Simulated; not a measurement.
# MgSnNi2, a composed functional: a self-consistent calculation at fixed positions

Program: an electronic-structure code (development build), plane waves with its own PAW datasets. The cell is strained, with displaced atoms. It was generated, and needn't be a real material.

## Input

Lengths are in Å, energies in eV and positions fractional. Keys for the starting density, mixing and convergence are left out.

```yaml
crystal:
  lattice:
    - [-0.006844, 2.996733, 3.012891]
    - [3.004378, -0.000818, 3.006865]
    - [3.039969, 3.026298, -0.036409]
  atoms:
    - { symbol: Mg, position: [0.553434, 0.585742, 0.395211] }
    - { symbol: Sn, position: [0.996682, 0.994313, 0.107029] }
    - { symbol: Ni, position: [0.313099, 0.239751, 0.280768] }
    - { symbol: Ni, position: [0.705881, 0.688042, 0.814866] }
kpoints:
  mp_grid: { grid: [3, 3, 3], shift: [0, 0, 0] }
magnetization:
  spin_polarized: false
scf:
  occupations: { method: fermi_dirac }
hamiltonian:
  pseudopotentials: { kind: paw }
  xc:
    exchange: pbe
    correlation: pbe
    exx: [{ coeff: 0.165, omega: 0.954 }, { coeff: 0.099 }]
basis:
  ecutwfc: 420
```

## Result

The hybrid ran on the mesh above. Its free energy and density were then corrected to a 5×5×5 mesh, by adding the change that a PBE run showed between the two meshes.

- Free energy: -19626.5463 eV per cell, -4906.6366 eV per atom (its zero depends on the PAW datasets)
- Valence electrons: 60
- k-points at the start of the run: 14
- Spin: not polarised

Electrons near each atom are the smooth valence density's integral over a sphere (radii in Å: Mg 1.40, Sn 1.40, Ni 1.38). The spheres may overlap, only waves up to 11 Å⁻¹ are summed, and the values aren't ionic charges.

| Atom | Electrons |
|---|---|
| Mg 1 | 9.82 |
| Sn 2 | 12.72 |
| Ni 3 | 17.98 |
| Ni 4 | 18.03 |

Long-wave Fourier components of the smooth valence density, as its integral over the cell times exp(-iG·r), in electrons:

| h k l | d, Å | Re | Im |
|---|---|---|---|
| 0 0 1 | 3.528 | 4.26 | -11.4 |
| 1 0 0 | 3.483 | -7.70 | 3.29 |
| 0 1 0 | 3.474 | -1.96 | 3.18 |
| 1 1 1 | 3.472 | 11.1 | -5.15 |
| 1 1 0 | 3.028 | -11.0 | -9.11 |
| 0 1 1 | 3.025 | -13.7 | -2.04 |
| 1 0 1 | 3.012 | -11.8 | 6.76 |
| 1 0 -1 | 2.155 | 27.2 | 3.43 |
| 0 1 -1 | 2.146 | 25.0 | 8.94 |
| 1 1 2 | 2.144 | 26.3 | -11.9 |
| 1 2 1 | 2.125 | 27.7 | -5.35 |
| 2 1 1 | 2.125 | 25.8 | -9.40 |
| 1 -1 0 | 2.124 | 32.2 | -5.04 |
| 1 1 -1 | 1.838 | -6.71 | 3.45 |

This state isn't known to be the ground state.
